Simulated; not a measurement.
# Zr2Pd6Si6, r2SCAN: a self-consistent calculation at fixed positions

Program: an electronic-structure code (development build), plane waves with its own PAW datasets. The cell is strained, with displaced atoms. It was generated, and needn't be a real material.

## Input

Lengths are in Å, energies in eV and positions fractional. Keys for the starting density, mixing and convergence are left out.

```yaml
crystal:
  lattice:
    - [3.844158, 0.019929, -0.118271]
    - [1.881436, -7.618448, -0.082444]
    - [0.218352, -0.0211, -6.739268]
  atoms:
    - { symbol: Zr, position: [0.053988, 0.975027, 0.765704] }
    - { symbol: Zr, position: [0.965482, 0.005096, 0.226401] }
    - { symbol: Pd, position: [0.148649, 0.642876, 0.441293] }
    - { symbol: Pd, position: [0.748675, 0.361941, 0.974278] }
    - { symbol: Pd, position: [0.818599, 0.345211, 0.529048] }
    - { symbol: Pd, position: [0.152031, 0.612616, 0.050791] }
    - { symbol: Pd, position: [0.621826, 0.68685, 0.765359] }
    - { symbol: Pd, position: [0.333176, 0.338195, 0.221755] }
    - { symbol: Si, position: [0.409814, 0.180783, 0.976967] }
    - { symbol: Si, position: [0.562643, 0.884847, 0.452989] }
    - { symbol: Si, position: [0.597104, 0.868238, 0.016568] }
    - { symbol: Si, position: [0.462158, 0.13778, 0.501246] }
    - { symbol: Si, position: [0.264549, 0.465987, 0.751815] }
    - { symbol: Si, position: [0.768599, 0.517279, 0.205799] }
kpoints:
  mp_grid: { grid: [5, 3, 3], shift: [0.0, 0.5, 0.0] }
magnetization:
  spin_polarized: false
scf:
  occupations: { method: fermi_dirac }
  lower_state_search: "off"
hamiltonian:
  pseudopotentials: { kind: paw }
  xc: r2scan
basis:
  ecutwfc: 500
```

## Result

- Free energy: -54140.6519 eV per cell, -3867.1894 eV per atom (its zero depends on the PAW datasets)
- Energy extrapolated to zero smearing: -54140.5848 eV per cell
- Valence electrons: 156
- k-points at the start of the run: 23
- Spin: not polarised

Electrons near each atom are the smooth valence density's integral over a sphere (radii in Å: Zr 1.40, Pd 1.40, Si 1.40). The spheres may overlap, only waves up to 11 Å⁻¹ are summed, and the values aren't ionic charges.

| Atom | Electrons |
|---|---|
| Zr 1 | 10.15 |
| Zr 2 | 10.37 |
| Pd 3 | 17.50 |
| Pd 4 | 18.36 |
| Pd 5 | 17.55 |
| Pd 6 | 18.13 |
| Pd 7 | 17.74 |
| Pd 8 | 18.40 |
| Si 9 | 4.59 |
| Si 10 | 4.04 |
| Si 11 | 4.06 |
| Si 12 | 4.10 |
| Si 13 | 3.80 |
| Si 14 | 5.10 |

Long-wave Fourier components of the smooth valence density, as its integral over the cell times exp(-iG·r), in electrons:

| h k l | d, Å | Re | Im |
|---|---|---|---|
| 0 1 0 | 7.628 | -35.8 | -1.29 |
| 0 0 1 | 6.729 | 8.25 | -5.88 |
| 0 1 1 | 5.063 | -19.7 | 3.60 |
| 0 1 -1 | 5.030 | 10.5 | -6.91 |
| 0 2 0 | 3.814 | -6.91 | 4.50 |
| 1 0 0 | 3.732 | 12.8 | 1.06 |
| 1 1 0 | 3.713 | 18.2 | 6.67 |
| 0 0 2 | 3.365 | 9.04 | -1.98 |
| 1 0 1 | 3.349 | -29.1 | -7.17 |
| 1 1 1 | 3.341 | 34.9 | 6.90 |
| 0 2 1 | 3.328 | 11.2 | -2.59 |
| 0 2 -1 | 3.309 | 1.12 | 6.60 |
| 1 0 -1 | 3.184 | 17.9 | 6.92 |
| 1 1 -1 | 3.168 | -31.7 | 0.77 |

This state isn't known to be the ground state.
